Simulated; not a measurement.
# Ga2H2SrNiSnTi, PBE: a self-consistent calculation at fixed positions

Program: an electronic-structure code (development build), plane waves with its own PAW datasets. The cell is a stack of two films. It was generated, and needn't be a real material.

## Input

Lengths are in Å, energies in eV and positions fractional. Keys for the starting density, mixing and convergence are left out.

```yaml
crystal:
  lattice:
    - [4.270778, 0.016403, 0.011309]
    - [2.121182, -3.678658, 0.015328]
    - [0.023014, -0.022731, 8.730523]
  atoms:
    - { symbol: Ga, position: [0.550536, 0.391443, 0.095945] }
    - { symbol: Ga, position: [0.88992, 0.713165, 0.139181] }
    - { symbol: H, position: [0.559948, 0.39327, 0.463447] }
    - { symbol: H, position: [0.895745, 0.730573, 0.34003] }
    - { symbol: Sr, position: [0.223268, 0.062195, 0.405141] }
    - { symbol: Ni, position: [0.09593, 0.169415, 0.650019] }
    - { symbol: Sn, position: [0.095635, 0.167555, 0.928262] }
    - { symbol: Ti, position: [0.764258, 0.827685, 0.837607] }
kpoints:
  mp_grid: { grid: [5, 5, 2], shift: [0.5, 0.0, 0.5] }
magnetization:
  spin_polarized: false
scf:
  occupations: { method: gaussian, width: 0.0264 }
  lower_state_search: "off"
hamiltonian:
  pseudopotentials: { kind: paw }
  xc: pbe
basis:
  ecutwfc: 420
```

## Result

- Free energy: -25501.8555 eV per cell, -3187.7319 eV per atom (its zero depends on the PAW datasets)
- Energy extrapolated to zero smearing: -25501.8555 eV per cell
- Valence electrons: 82
- k-points at the start of the run: 25
- Spin: not polarised

Electrons near each atom are the smooth valence density's integral over a sphere (radii in Å: Ga 1.40, H 0.66, Sr 1.40, Ni 1.38, Sn 1.40, Ti 1.40). The spheres may overlap, only waves up to 11 Å⁻¹ are summed, and the values aren't ionic charges.

| Atom | Electrons |
|---|---|
| Ga 1 | 12.30 |
| Ga 2 | 12.39 |
| H 3 | 0.60 |
| H 4 | 0.65 |
| Sr 5 | 8.29 |
| Ni 6 | 17.65 |
| Sn 7 | 12.76 |
| Ti 8 | 10.91 |

Long-wave Fourier components of the smooth valence density, as its integral over the cell times exp(-iG·r), in electrons:

| h k l | d, Å | Re | Im |
|---|---|---|---|
| 0 0 1 | 8.730 | 16.5 | 6.75 |
| 0 0 2 | 4.365 | 2.36 | -11.6 |
| 1 0 0 | 3.708 | 19.8 | -0.83 |
| 0 1 0 | 3.687 | 10.3 | -12.4 |
| 1 1 0 | 3.683 | -8.81 | -14.8 |
| 1 0 1 | 3.415 | 3.16 | 26.8 |
| 1 0 -1 | 3.410 | -9.11 | 2.53 |
| 0 1 1 | 3.403 | 1.70 | 21.1 |
| 1 1 1 | 3.402 | 15.5 | 7.57 |
| 0 1 -1 | 3.390 | -19.8 | -7.39 |
| 1 1 -1 | 3.385 | -16.3 | 18.3 |
| 0 0 3 | 2.910 | -1.34 | -5.47 |
| 1 0 2 | 2.829 | -2.83 | -7.67 |
| 1 1 2 | 2.825 | 8.83 | -10.0 |

This state isn't known to be the ground state.
